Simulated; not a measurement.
# K2In2Te3, r2SCAN: a self-consistent calculation at fixed positions

Program: an electronic-structure code (development build), plane waves with its own PAW datasets. The cell is a crystal's, with a point defect. It was generated, and needn't be a real material.

## Input

Lengths are in Å, energies in eV and positions fractional. Keys for the starting density, mixing and convergence are left out.

```yaml
crystal:
  lattice:
    - [-4.084149, 4.194689, 3.664845]
    - [4.057192, -4.185457, 3.622291]
    - [4.188952, 4.290261, -3.653989]
  atoms:
    - { symbol: K, position: [0.280527, 0.265123, 0.016966] }
    - { symbol: K, position: [0.781672, 0.757636, 0.022673] }
    - { symbol: In, position: [0.740387, 0.244848, 0.473804] }
    - { symbol: In, position: [0.226259, 0.709498, 0.479003] }
    - { symbol: Te, position: [0.279646, 0.75914, 0.131925] }
    - { symbol: Te, position: [0.852392, 0.661683, 0.500403] }
    - { symbol: Te, position: [0.641392, 0.145923, 0.82825] }
kpoints:
  mp_grid: { grid: [3, 4, 3], shift: [0.0, 0.0, 0.0] }
magnetization:
  spin_polarized: false
scf:
  occupations: { method: tetrahedron }
  lower_state_search: "off"
hamiltonian:
  pseudopotentials: { kind: paw }
  xc: r2scan
basis:
  ecutwfc: 500
```

## Result

- Free energy: -35296.2579 eV per cell, -5042.3226 eV per atom (its zero depends on the PAW datasets)
- Valence electrons: 92
- k-points at the start of the run: 19
- Spin: not polarised

Electrons near each atom are the smooth valence density's integral over a sphere (radii in Å: K 1.40, In 1.40, Te 1.40). The spheres may overlap, only waves up to 11 Å⁻¹ are summed, and the values aren't ionic charges.

| Atom | Electrons |
|---|---|
| K 1 | 7.84 |
| K 2 | 7.83 |
| In 3 | 11.44 |
| In 4 | 11.58 |
| Te 5 | 14.20 |
| Te 6 | 14.36 |
| Te 7 | 14.16 |

Long-wave Fourier components of the smooth valence density, as its integral over the cell times exp(-iG·r), in electrons:

| h k l | d, Å | Re | Im |
|---|---|---|---|
| 0 0 1 | 5.988 | -5.07 | -3.07 |
| 1 -1 0 | 5.839 | -29.5 | -12.2 |
| 1 0 0 | 5.535 | -1.85 | 8.14 |
| 0 1 -1 | 5.520 | -5.72 | -14.1 |
| 1 0 -1 | 5.481 | 3.63 | -9.06 |
| 0 1 0 | 5.439 | -0.81 | 13.8 |
| 1 -1 1 | 4.242 | 14.7 | 9.03 |
| 1 -1 -1 | 4.122 | 11.7 | 9.96 |
| 1 1 -1 | 3.643 | 2.21 | 7.96 |
| 0 1 -2 | 3.378 | -29.3 | 7.91 |
| 1 0 1 | 3.375 | -25.5 | -15.9 |
| 1 0 -2 | 3.338 | 27.6 | 7.85 |
| 2 -1 0 | 3.331 | 20.4 | -0.78 |
| 0 1 1 | 3.323 | 24.9 | 0.01 |

This state isn't known to be the ground state.
